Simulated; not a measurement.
# N, a composed functional: a self-consistent calculation at fixed positions

Program: an electronic-structure code (development build), plane waves with its own PAW datasets. The system is an isolated atom, molecule or cluster in a periodic box.

## Input

Lengths are in Å, energies in eV and positions fractional. Keys for the starting density, mixing and convergence are left out.

```yaml
crystal:
  lattice:
    - [9.250724, 0.0, 0.0]
    - [0.0, 9.121073, 0.0]
    - [0.0, 0.0, 8.594172]
  atoms:
    - { symbol: "N", position: [0.5, 0.5, 0.5], spin: 3.0 }
kpoints:
  mp_grid: { grid: [1, 1, 1], shift: [0.0, 0.0, 0.0] }
magnetization:
  spin_polarized: true
scf:
  occupations: { method: gaussian, width: 0.0118 }
hamiltonian:
  pseudopotentials: { kind: paw }
  xc: { exchange: r2scan, correlation: pbesol }
basis:
  ecutwfc: 500
```

## Result

- Free energy: -380.9436 eV per cell, -380.9436 eV per atom (its zero depends on the PAW datasets)
- Energy extrapolated to zero smearing: -380.9436 eV per cell
- Valence electrons: 5
- k-points at the start of the run: 1
- Spin: collinear
- Total spin moment of the cell: about 3.0 μB

Electrons near each atom are the smooth valence density's integral over a sphere (radii in Å: N 1.02). The spheres may overlap, only waves up to 11 Å⁻¹ are summed, and the values aren't ionic charges. The spin moments are the program's own, from other spheres that don't overlap.

| Atom | Electrons | Spin moment, μB |
|---|---|---|
| N 1 | 4.06 | 3.00 |

Long-wave Fourier components of the smooth valence density, as its integral over the cell times exp(-iG·r), in electrons:

| h k l | d, Å | Re | Im |
|---|---|---|---|
| 1 0 0 | 9.251 | -4.75 | 0.00 |
| 0 1 0 | 9.121 | -4.74 | 0.00 |
| 0 0 1 | 8.594 | -4.71 | 0.00 |
| 1 1 0 | 6.495 | 4.51 | 0.00 |
| 1 -1 0 | 6.495 | 4.51 | 0.00 |
| 1 0 1 | 6.296 | 4.48 | 0.00 |
| 1 0 -1 | 6.296 | 4.48 | 0.00 |
| 0 1 1 | 6.255 | 4.48 | 0.00 |
| 0 1 -1 | 6.255 | 4.48 | 0.00 |
| 1 1 1 | 5.182 | -4.26 | 0.00 |
| 1 1 -1 | 5.182 | -4.26 | 0.00 |
| 1 -1 1 | 5.182 | -4.26 | 0.00 |
| 1 -1 -1 | 5.182 | -4.26 | 0.00 |
| 2 0 0 | 4.625 | 4.10 | 0.00 |

This state isn't known to be the ground state.
